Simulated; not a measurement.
# Bi2Cd2Br2Se4, r2SCAN: a self-consistent calculation at fixed positions

Program: an electronic-structure code (development build), plane waves with its own PAW datasets. The cell is disordered. It was generated, and needn't be a real material.

## Input

Lengths are in Å, energies in eV and positions fractional. Keys for the starting density, mixing and convergence are left out.

```yaml
crystal:
  lattice:
    - [5.830448, -0.105515, -0.108169]
    - [0.136547, 7.078187, 0.723721]
    - [0.181225, 0.288771, 7.323593]
  atoms:
    - { symbol: Bi, position: [0.063734, 0.657621, 0.007339] }
    - { symbol: Bi, position: [0.414283, 0.435615, 0.490178] }
    - { symbol: Cd, position: [0.316294, 0.063461, 0.818529] }
    - { symbol: Cd, position: [0.011168, 0.752914, 0.436645] }
    - { symbol: Br, position: [0.304696, 0.112189, 0.241558] }
    - { symbol: Br, position: [0.625256, 0.71543, 0.747186] }
    - { symbol: Se, position: [0.834323, 0.246006, 0.120457] }
    - { symbol: Se, position: [0.732324, 0.088872, 0.522342] }
    - { symbol: Se, position: [0.939016, 0.380621, 0.721424] }
    - { symbol: Se, position: [0.576106, 0.769218, 0.178289] }
kpoints:
  mp_grid: { grid: [3, 3, 3], shift: [0.0, 0.0, 0.5] }
magnetization:
  spin_polarized: false
scf:
  occupations: { method: fermi_dirac }
  lower_state_search: "off"
hamiltonian:
  pseudopotentials: { kind: paw }
  xc: r2scan
basis:
  ecutwfc: 500
```

## Result

- Free energy: -68854.4607 eV per cell, -6885.4461 eV per atom (its zero depends on the PAW datasets)
- Energy extrapolated to zero smearing: -68854.3486 eV per cell
- Valence electrons: 148
- k-points at the start of the run: 14
- Spin: not polarised

Electrons near each atom are the smooth valence density's integral over a sphere (radii in Å: Bi 1.40, Cd 1.40, Br 1.40, Se 1.40). The spheres may overlap, only waves up to 11 Å⁻¹ are summed, and the values aren't ionic charges.

| Atom | Electrons |
|---|---|
| Bi 1 | 12.57 |
| Bi 2 | 12.53 |
| Cd 3 | 18.49 |
| Cd 4 | 18.52 |
| Br 5 | 5.97 |
| Br 6 | 6.04 |
| Se 7 | 14.63 |
| Se 8 | 14.74 |
| Se 9 | 14.74 |
| Se 10 | 14.75 |

Long-wave Fourier components of the smooth valence density, as its integral over the cell times exp(-iG·r), in electrons:

| h k l | d, Å | Re | Im |
|---|---|---|---|
| 0 0 1 | 7.258 | -9.09 | 1.23 |
| 0 1 0 | 7.045 | 5.33 | 0.96 |
| 1 0 0 | 5.832 | 11.7 | 8.68 |
| 0 1 1 | 5.455 | 19.7 | 0.45 |
| 0 1 -1 | 4.732 | -15.6 | -0.20 |
| 1 0 1 | 4.559 | 11.9 | -3.22 |
| 1 0 -1 | 4.534 | -11.2 | -11.0 |
| 1 -1 0 | 4.496 | -20.9 | -4.61 |
| 1 1 0 | 4.489 | -8.46 | 0.61 |
| 1 1 1 | 3.990 | 1.01 | -50.8 |
| 1 -1 -1 | 3.978 | -24.5 | 7.44 |
| 1 -1 1 | 3.683 | -1.54 | -6.98 |
| 1 1 -1 | 3.666 | -26.2 | -19.1 |
| 0 0 2 | 3.629 | 5.07 | -7.36 |

This state isn't known to be the ground state.
